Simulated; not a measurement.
# Se8Ho4Cu2K2, r2SCAN: a self-consistent calculation at fixed positions

Program: an electronic-structure code (development build), plane waves with its own PAW datasets. The cell is strained, with displaced atoms. It was generated, and needn't be a real material.

## Input

Lengths are in Å, energies in eV and positions fractional. Keys for the starting density, mixing and convergence are left out.

```yaml
crystal:
  lattice:
    - [4.002804, -0.090647, 0.044809]
    - [2.154649, -6.942252, 0.061656]
    - [-0.155946, 0.080801, -13.920964]
  atoms:
    - { symbol: Se, position: [0.389517, 0.12668, 0.742038] }
    - { symbol: Se, position: [0.589298, 0.885204, 0.237583] }
    - { symbol: Se, position: [0.026991, 0.964716, 0.99832] }
    - { symbol: Se, position: [0.953331, 0.007633, 0.50842] }
    - { symbol: Se, position: [0.738769, 0.508308, 0.890164] }
    - { symbol: Se, position: [0.252853, 0.477249, 0.384238] }
    - { symbol: Se, position: [0.284638, 0.443805, 0.105303] }
    - { symbol: Se, position: [0.699587, 0.53968, 0.613846] }
    - { symbol: Ho, position: [0.593744, 0.74575, 0.057625], spin: 4.0 }
    - { symbol: Ho, position: [0.346765, 0.278833, 0.564428], spin: -4.0 }
    - { symbol: Ho, position: [0.359747, 0.282073, 0.929891], spin: -4.0 }
    - { symbol: Ho, position: [0.651469, 0.736163, 0.436256], spin: 4.0 }
    - { symbol: Cu, position: [0.85038, 0.326536, 0.757036], spin: 1.0 }
    - { symbol: Cu, position: [0.195984, 0.681956, 0.259879], spin: -1.0 }
    - { symbol: K, position: [0.091049, 0.760792, 0.743934] }
    - { symbol: K, position: [0.900963, 0.228016, 0.255069] }
kpoints:
  mp_grid: { grid: [5, 3, 2], shift: [0.0, 0.5, 0.5] }
magnetization:
  spin_polarized: true
scf:
  occupations: { method: fermi_dirac }
hamiltonian:
  pseudopotentials: { kind: paw }
  xc: r2scan
basis:
  ecutwfc: 500
```

## Result

- Free energy: -105526.2830 eV per cell, -6595.3927 eV per atom (its zero depends on the PAW datasets)
- Energy extrapolated to zero smearing: -105526.2619 eV per cell
- Valence electrons: 268
- k-points at the start of the run: 15
- Spin: collinear

Electrons near each atom are the smooth valence density's integral over a sphere (radii in Å: Se 1.40, Ho 1.40, Cu 1.40, K 1.40). The spheres may overlap, only waves up to 11 Å⁻¹ are summed, and the values aren't ionic charges. The spin moments are the program's own, from other spheres that don't overlap.

| Atom | Electrons | Spin moment, μB |
|---|---|---|
| Se 1 | 15.33 | -0.01 |
| Se 2 | 15.24 | 0.00 |
| Se 3 | 15.26 | 0.00 |
| Se 4 | 15.18 | 0.00 |
| Se 5 | 15.45 | 0.00 |
| Se 6 | 15.34 | 0.00 |
| Se 7 | 15.19 | 0.00 |
| Se 8 | 15.27 | 0.00 |
| Ho 9 | 18.88 | 3.90 |
| Ho 10 | 18.81 | -3.88 |
| Ho 11 | 18.93 | -3.89 |
| Ho 12 | 18.77 | 3.88 |
| Cu 13 | 18.93 | -0.01 |
| Cu 14 | 18.67 | 0.01 |
| K 15 | 7.88 | 0.00 |
| K 16 | 7.89 | 0.00 |

Long-wave Fourier components of the smooth valence density, as its integral over the cell times exp(-iG·r), in electrons:

| h k l | d, Å | Re | Im |
|---|---|---|---|
| 0 0 1 | 13.918 | 0.46 | 2.78 |
| 0 0 2 | 6.959 | 11.3 | 0.74 |
| 0 1 0 | 6.891 | -30.4 | 0.00 |
| 0 1 -1 | 6.202 | -57.5 | 3.29 |
| 0 1 1 | 6.150 | 57.8 | -4.25 |
| 0 1 -2 | 4.923 | 5.25 | 12.2 |
| 0 1 2 | 4.870 | 6.23 | -3.29 |
| 0 0 3 | 4.639 | 4.62 | 3.45 |
| 1 1 0 | 3.887 | -16.6 | -0.04 |
| 0 1 -3 | 3.868 | -18.9 | 10.3 |
| 0 1 3 | 3.829 | 11.5 | 9.99 |
| 1 0 0 | 3.796 | -19.1 | -5.55 |
| 1 1 -1 | 3.768 | -23.6 | -3.43 |
| 1 1 1 | 3.721 | 29.6 | -8.34 |

This state isn't known to be the ground state. An open f shell has many self-consistent states, and a run often ends in a higher one.
